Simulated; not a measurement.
# MnMg15O16, r2SCAN: a self-consistent calculation at fixed positions

Program: an electronic-structure code (development build), plane waves with its own PAW datasets. The cell is a crystal's, with a point defect. It was generated, and needn't be a real material.

## Input

Lengths are in Å, energies in eV and positions fractional. Keys for the starting density, mixing and convergence are left out.

```yaml
crystal:
  lattice:
    - [-4.1736244, 4.1736244, 4.1736244]
    - [4.1736244, -4.1736244, 4.1736244]
    - [4.1736244, 4.1736244, -4.1736244]
  atoms:
    - { symbol: Mn, position: [0.0, 0.0, 0.0] }
    - { symbol: Mg, position: [0.0, 0.25, 0.75] }
    - { symbol: Mg, position: [0.0, 0.5, 0.5] }
    - { symbol: Mg, position: [0.0, 0.75, 0.25] }
    - { symbol: Mg, position: [0.25, 0.0, 0.75] }
    - { symbol: Mg, position: [0.25, 0.25, 0.5] }
    - { symbol: Mg, position: [0.25, 0.5, 0.25] }
    - { symbol: Mg, position: [0.25, 0.75, 0.0] }
    - { symbol: Mg, position: [0.5, 0.0, 0.5] }
    - { symbol: Mg, position: [0.5, 0.25, 0.25] }
    - { symbol: Mg, position: [0.5, 0.5, 0.0] }
    - { symbol: Mg, position: [0.5, 0.75, 0.75] }
    - { symbol: Mg, position: [0.75, 0.0, 0.25] }
    - { symbol: Mg, position: [0.75, 0.25, 0.0] }
    - { symbol: Mg, position: [0.75, 0.5, 0.75] }
    - { symbol: Mg, position: [0.75, 0.75, 0.5] }
    - { symbol: O, position: [0.5, 0.5, 0.5] }
    - { symbol: O, position: [0.5, 0.75, 0.25] }
    - { symbol: O, position: [0.5, 0.0, 0.0] }
    - { symbol: O, position: [0.5, 0.25, 0.75] }
    - { symbol: O, position: [0.75, 0.5, 0.25] }
    - { symbol: O, position: [0.75, 0.75, 0.0] }
    - { symbol: O, position: [0.75, 0.0, 0.75] }
    - { symbol: O, position: [0.75, 0.25, 0.5] }
    - { symbol: O, position: [0.0, 0.5, 0.0] }
    - { symbol: O, position: [0.0, 0.75, 0.75] }
    - { symbol: O, position: [0.0, 0.0, 0.5] }
    - { symbol: O, position: [0.0, 0.25, 0.25] }
    - { symbol: O, position: [0.25, 0.5, 0.75] }
    - { symbol: O, position: [0.25, 0.75, 0.5] }
    - { symbol: O, position: [0.25, 0.0, 0.25] }
    - { symbol: O, position: [0.25, 0.25, 0.0] }
kpoints:
  mp_grid: { grid: [3, 3, 3], shift: [0.0, 0.0, 0.0] }
magnetization:
  spin_polarized: true
  initial_magnetization: 5.0
scf:
  occupations: { method: fermi_dirac, width: 0.0113 }
hamiltonian:
  pseudopotentials: { kind: paw }
  xc: r2scan
basis:
  ecutwfc: 500
```

## Result

- Free energy: -41948.1679 eV per cell, -1310.8802 eV per atom (its zero depends on the PAW datasets)
- Energy extrapolated to zero smearing: -41948.1679 eV per cell
- Valence electrons: 261
- k-points at the start of the run: 4
- Spin: collinear

Electrons near each atom are the smooth valence density's integral over a sphere (radii in Å: Mn 1.40, Mg 1.40, O 0.95). The spheres may overlap, only waves up to 11 Å⁻¹ are summed, and the values aren't ionic charges. The spin moments are the program's own, from other spheres that don't overlap.

| Atom | Electrons | Spin moment, μB |
|---|---|---|
| Mn 1 | 14.77 | -4.07 |
| Mg 2 | 9.84 | 0.00 |
| Mg 3 | 9.84 | 0.00 |
| Mg 4 | 9.84 | 0.00 |
| Mg 5 | 9.84 | 0.00 |
| Mg 6 | 9.84 | 0.00 |
| Mg 7 | 9.84 | 0.00 |
| Mg 8 | 9.84 | 0.00 |
| Mg 9 | 9.84 | 0.00 |
| Mg 10 | 9.84 | 0.00 |
| Mg 11 | 9.84 | 0.00 |
| Mg 12 | 9.84 | 0.00 |
| Mg 13 | 9.84 | 0.00 |
| Mg 14 | 9.84 | 0.00 |
| Mg 15 | 9.84 | 0.00 |
| Mg 16 | 9.84 | 0.00 |
| O 17 | 5.85 | 0.00 |
| O 18 | 5.85 | 0.00 |
| O 19 | 5.85 | 0.00 |
| O 20 | 5.85 | 0.00 |
| O 21 | 5.85 | 0.00 |
| O 22 | 5.85 | -0.05 |
| O 23 | 5.85 | -0.05 |
| O 24 | 5.85 | 0.00 |
| O 25 | 5.85 | 0.00 |
| O 26 | 5.85 | -0.05 |
| O 27 | 5.85 | 0.00 |
| O 28 | 5.85 | -0.05 |
| O 29 | 5.85 | 0.00 |
| O 30 | 5.85 | 0.00 |
| O 31 | 5.85 | -0.05 |
| O 32 | 5.85 | -0.05 |

Long-wave Fourier components of the smooth valence density, as its integral over the cell times exp(-iG·r), in electrons:

| h k l | d, Å | Re | Im |
|---|---|---|---|
| 0 0 1 | 5.902 | 4.48 | 0.00 |
| 0 1 0 | 5.902 | 4.48 | 0.00 |
| 0 1 -1 | 5.902 | 4.48 | 0.00 |
| 1 0 0 | 5.902 | 4.48 | 0.00 |
| 1 0 -1 | 5.902 | 4.48 | 0.00 |
| 1 -1 0 | 5.902 | 4.48 | 0.00 |
| 1 1 -1 | 4.174 | 4.03 | 0.00 |
| 1 -1 1 | 4.174 | 4.03 | 0.00 |
| 1 -1 -1 | 4.174 | 4.03 | 0.00 |
| 0 1 1 | 3.408 | 3.62 | 0.00 |
| 0 1 -2 | 3.408 | 3.62 | 0.00 |
| 1 0 1 | 3.408 | 3.62 | 0.00 |
| 1 0 -2 | 3.408 | 3.62 | 0.00 |
| 1 -2 0 | 3.408 | 3.62 | 0.00 |

This state isn't known to be the ground state.
